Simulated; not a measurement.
# TeBrBi, PBE: a self-consistent calculation at fixed positions

Program: an electronic-structure code (development build), plane waves with its own PAW datasets. The cell is a known structure type with other elements put in, then strained and with its atoms displaced. It was generated, and needn't be a real material.

## Input

Lengths are in Å, energies in eV and positions fractional. Keys for the starting density, mixing and convergence are left out.

```yaml
crystal:
  lattice:
    - [4.067145, 0.006072, -0.002311]
    - [-2.028313, 3.509088, 0.018319]
    - [-0.003634, 0.03117, 6.36349]
  atoms:
    - { symbol: Te, position: [0.604527, 0.294434, 0.394086] }
    - { symbol: Br, position: [0.423842, 0.775386, 0.705935] }
    - { symbol: Bi, position: [0.951714, 0.084963, 0.022088] }
kpoints:
  mp_grid: { grid: [5, 5, 3], shift: [0.0, 0.0, 0.0] }
magnetization:
  spin_polarized: false
scf:
  occupations: { method: fermi_dirac }
  lower_state_search: "off"
hamiltonian:
  pseudopotentials: { kind: paw }
  xc: pbe
basis:
  ecutwfc: 420
```

## Result

- Free energy: -22159.3480 eV per cell, -7386.4493 eV per atom (its zero depends on the PAW datasets)
- Energy extrapolated to zero smearing: -22159.3316 eV per cell
- Valence electrons: 38
- k-points at the start of the run: 38
- Spin: not polarised

Electrons near each atom are the smooth valence density's integral over a sphere (radii in Å: Te 1.40, Br 1.40, Bi 1.40). The spheres may overlap, only waves up to 11 Å⁻¹ are summed, and the values aren't ionic charges.

| Atom | Electrons |
|---|---|
| Te 1 | 14.01 |
| Br 2 | 6.12 |
| Bi 3 | 12.67 |

Long-wave Fourier components of the smooth valence density, as its integral over the cell times exp(-iG·r), in electrons:

| h k l | d, Å | Re | Im |
|---|---|---|---|
| 0 0 1 | 6.363 | 0.00 | -4.94 |
| 1 0 0 | 3.524 | -2.85 | 7.53 |
| 1 -1 0 | 3.515 | 0.05 | -0.20 |
| 0 1 0 | 3.512 | 5.46 | -11.2 |
| 0 0 2 | 3.182 | 7.59 | 5.67 |
| 1 0 1 | 3.088 | 19.5 | -0.77 |
| 0 1 1 | 3.088 | -0.29 | 3.49 |
| 1 -1 -1 | 3.085 | 15.6 | 12.5 |
| 1 0 -1 | 3.078 | 8.98 | -2.92 |
| 1 -1 1 | 3.069 | 1.61 | 12.0 |
| 0 1 -1 | 3.062 | 17.8 | 1.28 |
| 0 1 2 | 2.369 | 11.0 | -9.35 |
| 1 0 2 | 2.366 | 1.05 | -3.02 |
| 1 -1 -2 | 2.366 | -4.51 | 4.60 |

This state isn't known to be the ground state.
